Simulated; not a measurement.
# Bi4O6, PBE: a self-consistent calculation at fixed positions

Program: an electronic-structure code (development build), plane waves with its own PAW datasets. The cell is strained, with displaced atoms. It was generated, and needn't be a real material.

## Input

Lengths are in Å, energies in eV and positions fractional. Keys for the starting density, mixing and convergence are left out.

```yaml
crystal:
  lattice:
    - [5.324907, 0.075765, 0.042417]
    - [0.075765, 5.639415, 0.040885]
    - [0.042417, 0.040885, 5.639005]
  atoms:
    - { symbol: Bi, position: [0.759213, 0.752252, 0.715041] }
    - { symbol: Bi, position: [0.738239, 0.248936, 0.26035] }
    - { symbol: Bi, position: [0.259273, 0.233064, 0.7802] }
    - { symbol: Bi, position: [0.262569, 0.748823, 0.250295] }
    - { symbol: O, position: [0.050133, 0.46098, 0.46863] }
    - { symbol: O, position: [0.984142, 0.526273, 0.998489] }
    - { symbol: O, position: [0.438101, 0.014658, 0.496661] }
    - { symbol: O, position: [0.034538, 0.995516, 0.528251] }
    - { symbol: O, position: [0.517631, 0.028555, 0.01712] }
    - { symbol: O, position: [0.515916, 0.468599, 0.003079] }
kpoints:
  mp_grid: { grid: [4, 3, 3], shift: [0.0, 0.5, 0.5] }
magnetization:
  spin_polarized: false
scf:
  occupations: { method: fermi_dirac }
  lower_state_search: "off"
hamiltonian:
  pseudopotentials: { kind: paw }
  xc: pbe
basis:
  ecutwfc: 420
```

## Result

- Free energy: -52983.1683 eV per cell, -5298.3168 eV per atom (its zero depends on the PAW datasets)
- Energy extrapolated to zero smearing: -52983.1045 eV per cell
- Valence electrons: 96
- k-points at the start of the run: 19
- Spin: not polarised

Electrons near each atom are the smooth valence density's integral over a sphere (radii in Å: Bi 1.40, O 0.95). The spheres may overlap, only waves up to 11 Å⁻¹ are summed, and the values aren't ionic charges.

| Atom | Electrons |
|---|---|
| Bi 1 | 12.58 |
| Bi 2 | 12.66 |
| Bi 3 | 12.72 |
| Bi 4 | 12.63 |
| O 5 | 5.56 |
| O 6 | 5.54 |
| O 7 | 5.63 |
| O 8 | 5.59 |
| O 9 | 5.63 |
| O 10 | 5.60 |

Long-wave Fourier components of the smooth valence density, as its integral over the cell times exp(-iG·r), in electrons:

| h k l | d, Å | Re | Im |
|---|---|---|---|
| 0 0 1 | 5.638 | -0.97 | -1.37 |
| 0 1 0 | 5.637 | 1.59 | -2.85 |
| 1 0 0 | 5.323 | -1.72 | -3.32 |
| 0 1 1 | 4.015 | -10.8 | -0.44 |
| 0 1 -1 | 3.958 | -9.95 | -5.33 |
| 1 1 0 | 3.925 | -10.1 | 0.49 |
| 1 0 1 | 3.900 | -10.4 | 3.75 |
| 1 0 -1 | 3.841 | -10.2 | -0.65 |
| 1 -1 0 | 3.818 | -9.21 | -5.78 |
| 1 1 1 | 3.253 | 0.02 | -27.6 |
| 1 1 -1 | 3.190 | -0.55 | 34.5 |
| 1 -1 1 | 3.163 | 1.62 | 32.4 |
| 1 -1 -1 | 3.160 | -3.16 | -36.8 |
| 0 0 2 | 2.819 | -2.79 | -0.09 |

This state isn't known to be the ground state.
